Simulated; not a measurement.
# Li2S2Tl2, PBE: a self-consistent calculation at fixed positions

Program: an electronic-structure code (development build), plane waves with its own PAW datasets. The cell is a known structure type with other elements put in, at an estimated volume. It was generated, and needn't be a real material.

## Input

Lengths are in Å, energies in eV and positions fractional. Keys for the starting density, mixing and convergence are left out.

```yaml
crystal:
  lattice:
    - [4.191096, 0.0, 0.0]
    - [0.0, 4.191096, 0.0]
    - [0.0, 0.0, 6.873057]
  atoms:
    - { symbol: Li, position: [0.0, 0.0, 0.0] }
    - { symbol: Li, position: [0.5, 0.5, 0.0] }
    - { symbol: S, position: [0.0, 0.5, 0.1798] }
    - { symbol: S, position: [0.5, 0.0, 0.8202] }
    - { symbol: Tl, position: [0.0, 0.5, 0.6576] }
    - { symbol: Tl, position: [0.5, 0.0, 0.3424] }
kpoints:
  mp_grid: { grid: [4, 4, 3], shift: [0.0, 0.0, 0.0] }
magnetization:
  spin_polarized: false
scf:
  occupations: { method: fermi_dirac }
  lower_state_search: "off"
hamiltonian:
  pseudopotentials: { kind: paw }
  xc: pbe
basis:
  ecutwfc: 420
```

## Result

- Free energy: -25106.4633 eV per cell, -4184.4105 eV per atom (its zero depends on the PAW datasets)
- Energy extrapolated to zero smearing: -25106.4631 eV per cell
- Valence electrons: 44
- k-points at the start of the run: 12
- Spin: not polarised

Electrons near each atom are the smooth valence density's integral over a sphere (radii in Å: Li 1.40, S 1.32, Tl 1.40). The spheres may overlap, only waves up to 11 Å⁻¹ are summed, and the values aren't ionic charges.

| Atom | Electrons |
|---|---|
| Li 1 | 3.02 |
| Li 2 | 3.02 |
| S 3 | 5.31 |
| S 4 | 5.31 |
| Tl 5 | 11.19 |
| Tl 6 | 11.19 |

Long-wave Fourier components of the smooth valence density, as its integral over the cell times exp(-iG·r), in electrons:

| h k l | d, Å | Re | Im |
|---|---|---|---|
| 0 0 1 | 6.873 | -2.61 | 0.00 |
| 0 1 1 | 3.578 | 0.00 | -7.31 |
| 0 1 -1 | 3.578 | 0.00 | 7.31 |
| 1 0 1 | 3.578 | 0.00 | 7.31 |
| 1 0 -1 | 3.578 | 0.00 | -7.31 |
| 0 0 2 | 3.437 | -6.41 | 0.00 |
| 1 1 0 | 2.964 | -15.2 | 0.00 |
| 1 -1 0 | 2.964 | -15.2 | 0.00 |
| 1 1 1 | 2.721 | 8.48 | 0.00 |
| 1 1 -1 | 2.721 | 8.48 | 0.00 |
| 1 -1 1 | 2.721 | 8.48 | 0.00 |
| 1 -1 -1 | 2.721 | 8.48 | 0.00 |
| 0 1 2 | 2.657 | 0.00 | 14.3 |
| 0 1 -2 | 2.657 | 0.00 | -14.3 |

This state isn't known to be the ground state.
